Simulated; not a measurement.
# MoOs3, a composed functional: a self-consistent calculation at fixed positions

Program: an electronic-structure code (development build), plane waves with its own PAW datasets. The cell is a known structure type with other elements put in, at an estimated volume. It was generated, and needn't be a real material.

## Input

Lengths are in Å, energies in eV and positions fractional. Keys for the starting density, mixing and convergence are left out.

```yaml
crystal:
  lattice:
    - [0.0, 0.0, 4.67556394]
    - [2.67561245, 0.0, 0.0]
    - [1.33780672, 4.3522003, -2.33778246]
  atoms:
    - { symbol: Mo, position: [0.981, 0.0, 0.0] }
    - { symbol: Os, position: [0.5, 0.5, 0.0] }
    - { symbol: Os, position: [0.062, 0.2455, 0.509] }
    - { symbol: Os, position: [0.553, 0.7545, 0.491] }
kpoints:
  mp_grid: { grid: [5, 7, 4], shift: [0.0, 0.0, 0.5] }
magnetization:
  spin_polarized: false
scf:
  occupations: { method: fermi_dirac }
  lower_state_search: "off"
hamiltonian:
  pseudopotentials: { kind: paw }
  xc: { exchange: { b88: 0.13, rpbe: 0.87 }, correlation: pbe }
basis:
  ecutwfc: 420
```

## Result

- Free energy: -39166.8360 eV per cell, -9791.7090 eV per atom (its zero depends on the PAW datasets)
- Energy extrapolated to zero smearing: -39166.7913 eV per cell
- Valence electrons: 62
- k-points at the start of the run: 70
- Spin: not polarised

Electrons near each atom are the smooth valence density's integral over a sphere (radii in Å: Mo 1.40, Os 1.40). The spheres may overlap, only waves up to 11 Å⁻¹ are summed, and the values aren't ionic charges.

| Atom | Electrons |
|---|---|
| Mo 1 | 13.25 |
| Os 2 | 15.37 |
| Os 3 | 15.33 |
| Os 4 | 15.33 |

Long-wave Fourier components of the smooth valence density, as its integral over the cell times exp(-iG·r), in electrons:

| h k l | d, Å | Re | Im |
|---|---|---|---|
| 0 0 1 | 4.352 | -1.63 | 0.00 |
| 1 0 0 | 4.119 | -1.94 | 0.59 |
| 1 0 -1 | 4.119 | -1.94 | 0.59 |
| 0 1 0 | 2.558 | -0.70 | 0.00 |
| 0 1 1 | 2.558 | -0.70 | 0.00 |
| 1 0 1 | 2.465 | -0.71 | 1.88 |
| 1 0 -2 | 2.465 | -0.71 | 1.88 |
| 2 0 -1 | 2.338 | 2.11 | 10.0 |
| 1 1 0 | 2.322 | 7.42 | -11.6 |
| 1 -1 -1 | 2.322 | 7.43 | -11.6 |
| 0 0 2 | 2.176 | 22.6 | 0.00 |
| 2 0 0 | 2.059 | 17.7 | -5.98 |
| 2 0 -2 | 2.059 | 17.7 | -5.98 |
| 1 1 1 | 2.049 | 13.5 | 10.4 |

This state isn't known to be the ground state.
